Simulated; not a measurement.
# HoPt3, PBE with spin-orbit coupling: a self-consistent calculation at fixed positions

Program: an electronic-structure code (development build), plane waves with its own PAW datasets. The cell is strained, with displaced atoms. It was generated, and needn't be a real material.

## Input

Lengths are in Å, energies in eV and positions fractional. Keys for the starting density, mixing and convergence are left out.

```yaml
crystal:
  lattice:
    - [4.161197, -0.00141, 0.001388]
    - [-0.00141, 4.162989, -0.000721]
    - [0.001388, -0.000721, 4.162226]
  atoms:
    - { symbol: Ho, position: [0.033985, 0.014962, 0.011782], spin: 4, spin_axis: [0.15977, 0.90703, 0.38958] }
    - { symbol: Pt, position: [0.002732, 0.495062, 0.500958] }
    - { symbol: Pt, position: [0.515508, 0.988246, 0.508529] }
    - { symbol: Pt, position: [0.489097, 0.475007, 0.00573] }
kpoints:
  mp_grid: { grid: [4, 4, 4], shift: [0.0, 0.0, 0.0] }
magnetization:
  noncollinear: true
  spin_orbit: true
scf:
  occupations: { method: fermi_dirac }
hamiltonian:
  pseudopotentials: { kind: paw_fr }
  xc: pbe
basis:
  ecutwfc: 420
```

## Result

- Free energy: -49008.5938 eV per cell, -12252.1485 eV per atom (its zero depends on the PAW datasets)
- Energy extrapolated to zero smearing: -49008.5344 eV per cell
- Valence electrons: 75
- k-points at the start of the run: 64
- Spin: spinor wavefunctions
- Total spin moment of the cell: about (2.7, 2.7, -0.1) μB

Electrons near each atom are the smooth valence density's integral over a sphere (radii in Å: Ho 1.40, Pt 1.40). The spheres may overlap, only waves up to 11 Å⁻¹ are summed, and the values aren't ionic charges. The spin moments are the program's own, under a smooth weight round each atom that overlaps its neighbours', so an atom can show some of a neighbour's spin and they needn't add up to the total.

| Atom | Electrons | Spin moment (x, y, z), μB |
|---|---|---|
| Ho 1 | 19.05 | 2.50, 2.47, -0.04 |
| Pt 2 | 16.91 | 0.02, 0.02, 0.00 |
| Pt 3 | 16.91 | 0.02, 0.02, 0.00 |
| Pt 4 | 16.93 | 0.03, 0.03, 0.00 |

Long-wave Fourier components of the smooth valence density, as its integral over the cell times exp(-iG·r), in electrons:

| h k l | d, Å | Re | Im |
|---|---|---|---|
| 0 1 0 | 4.163 | 2.58 | -3.10 |
| 0 0 1 | 4.162 | 2.48 | -0.88 |
| 1 0 0 | 4.161 | 2.24 | -3.30 |
| 1 -1 0 | 2.944 | 2.66 | -0.19 |
| 0 1 -1 | 2.944 | 2.90 | -3.29 |
| 1 0 1 | 2.944 | 1.96 | -5.49 |
| 0 1 1 | 2.943 | 2.51 | -3.48 |
| 1 1 0 | 2.942 | 1.73 | -1.54 |
| 1 0 -1 | 2.942 | 2.54 | -3.32 |
| 1 -1 1 | 2.404 | 36.0 | -5.54 |
| 1 -1 -1 | 2.403 | 36.4 | -2.30 |
| 1 1 1 | 2.403 | 35.5 | -3.16 |
| 1 1 -1 | 2.402 | 35.8 | 0.01 |
| 0 2 0 | 2.082 | 29.5 | 1.73 |

This state isn't known to be the ground state. An open f shell has many self-consistent states, and a run often ends in a higher one.
